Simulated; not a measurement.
# ICs, r2SCAN: a self-consistent calculation at fixed positions

Program: an electronic-structure code (development build), plane waves with its own PAW datasets. The system is an isolated atom, molecule or cluster in a periodic box.

## Input

Lengths are in Å, energies in eV and positions fractional. Keys for the starting density, mixing and convergence are left out.

```yaml
crystal:
  lattice:
    - [9.55316, 0.0, 0.0]
    - [0.0, 14.205922, 0.0]
    - [0.0, 0.0, 10.466558]
  atoms:
    - { symbol: I, position: [0.55344, 0.453067, 0.439222] }
    - { symbol: Cs, position: [0.482893, 0.781123, 0.477638] }
kpoints:
  mp_grid: { grid: [1, 1, 1], shift: [0.0, 0.0, 0.0] }
magnetization:
  spin_polarized: false
scf:
  occupations: { method: fermi_dirac }
  lower_state_search: "off"
hamiltonian:
  pseudopotentials: { kind: paw }
  xc: r2scan
basis:
  ecutwfc: 500
```

## Result

- Free energy: -13214.8329 eV per cell, -6607.4164 eV per atom (its zero depends on the PAW datasets)
- Energy extrapolated to zero smearing: -13214.8325 eV per cell
- Valence electrons: 26
- k-points at the start of the run: 1
- Spin: not polarised

Electrons near each atom are the smooth valence density's integral over a sphere (radii in Å: I 1.40, Cs 1.40). The spheres may overlap, only waves up to 11 Å⁻¹ are summed, and the values aren't ionic charges.

| Atom | Electrons |
|---|---|
| I 1 | 15.06 |
| Cs 2 | 6.66 |

Long-wave Fourier components of the smooth valence density, as its integral over the cell times exp(-iG·r), in electrons:

| h k l | d, Å | Re | Im |
|---|---|---|---|
| 0 1 0 | 14.206 | -15.1 | 2.66 |
| 0 0 1 | 10.467 | -23.0 | -7.32 |
| 1 0 0 | 9.553 | -23.0 | 4.68 |
| 0 1 1 | 8.426 | 12.4 | 2.99 |
| 0 1 -1 | 8.426 | 13.9 | -8.25 |
| 1 1 0 | 7.927 | 15.5 | -7.75 |
| 1 -1 0 | 7.927 | 11.0 | -2.71 |
| 0 2 0 | 7.103 | 6.88 | 11.2 |
| 1 0 1 | 7.056 | 22.3 | 2.40 |
| 1 0 -1 | 7.056 | 18.7 | -10.5 |
| 1 1 1 | 6.319 | -14.7 | 1.47 |
| 1 1 -1 | 6.319 | -12.4 | 12.7 |
| 1 -1 1 | 6.319 | -12.0 | -2.20 |
| 1 -1 -1 | 6.319 | -7.08 | 6.46 |

This state isn't known to be the ground state.
